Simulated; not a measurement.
# SmMg2Sb2, PBE: a self-consistent calculation at fixed positions

Program: an electronic-structure code (development build), plane waves with its own PAW datasets. The cell is a known structure type with other elements put in, at an estimated volume. It was generated, and needn't be a real material.

## Input

Lengths are in Å, energies in eV and positions fractional. Keys for the starting density, mixing and convergence are left out.

```yaml
crystal:
  lattice:
    - [4.736271, 0.0, 0.0]
    - [-2.368136, 4.101733, 0.0]
    - [0.0, 0.0, 7.704064]
  atoms:
    - { symbol: Sm, position: [0.0, 0.0, 0.0] }
    - { symbol: Mg, position: [0.3333, 0.6667, 0.6315] }
    - { symbol: Mg, position: [0.6667, 0.3333, 0.3685] }
    - { symbol: Sb, position: [0.3333, 0.6667, 0.246] }
    - { symbol: Sb, position: [0.6667, 0.3333, 0.754] }
kpoints:
  mp_grid: { grid: [5, 5, 3], shift: [0.0, 0.0, 0.5] }
magnetization:
  spin_polarized: false
scf:
  occupations: { method: cold, width: 0.0131 }
  lower_state_search: "off"
hamiltonian:
  pseudopotentials: { kind: paw }
  xc: pbe
basis:
  ecutwfc: 420
```

## Result

- Free energy: -25059.6157 eV per cell, -5011.9231 eV per atom (its zero depends on the PAW datasets)
- Energy extrapolated to zero smearing: -25059.6156 eV per cell
- Valence electrons: 66
- k-points at the start of the run: 24
- Spin: not polarised

Electrons near each atom are the smooth valence density's integral over a sphere (radii in Å: Sm 1.40, Mg 1.40, Sb 1.40). The spheres may overlap, only waves up to 11 Å⁻¹ are summed, and the values aren't ionic charges.

| Atom | Electrons |
|---|---|
| Sm 1 | 13.64 |
| Mg 2 | 8.85 |
| Mg 3 | 8.85 |
| Sb 4 | 13.24 |
| Sb 5 | 13.24 |

Long-wave Fourier components of the smooth valence density, as its integral over the cell times exp(-iG·r), in electrons:

| h k l | d, Å | Re | Im |
|---|---|---|---|
| 0 0 1 | 7.704 | 2.36 | 0.00 |
| 0 1 0 | 4.102 | -8.02 | 0.00 |
| 1 0 0 | 4.102 | -8.02 | 0.00 |
| 1 -1 0 | 4.102 | -8.04 | 0.00 |
| 0 0 2 | 3.852 | -12.1 | 0.00 |
| 0 1 1 | 3.621 | 23.1 | 0.00 |
| 0 1 -1 | 3.621 | 6.95 | 0.00 |
| 1 0 1 | 3.621 | 6.95 | 0.00 |
| 1 0 -1 | 3.621 | 23.1 | 0.00 |
| 1 -1 1 | 3.621 | 23.2 | 0.00 |
| 1 -1 -1 | 3.621 | 6.96 | 0.00 |
| 0 1 2 | 2.808 | 29.6 | 0.00 |
| 0 1 -2 | 2.808 | 4.57 | 0.00 |
| 1 0 2 | 2.808 | 4.57 | 0.00 |

This state isn't known to be the ground state.
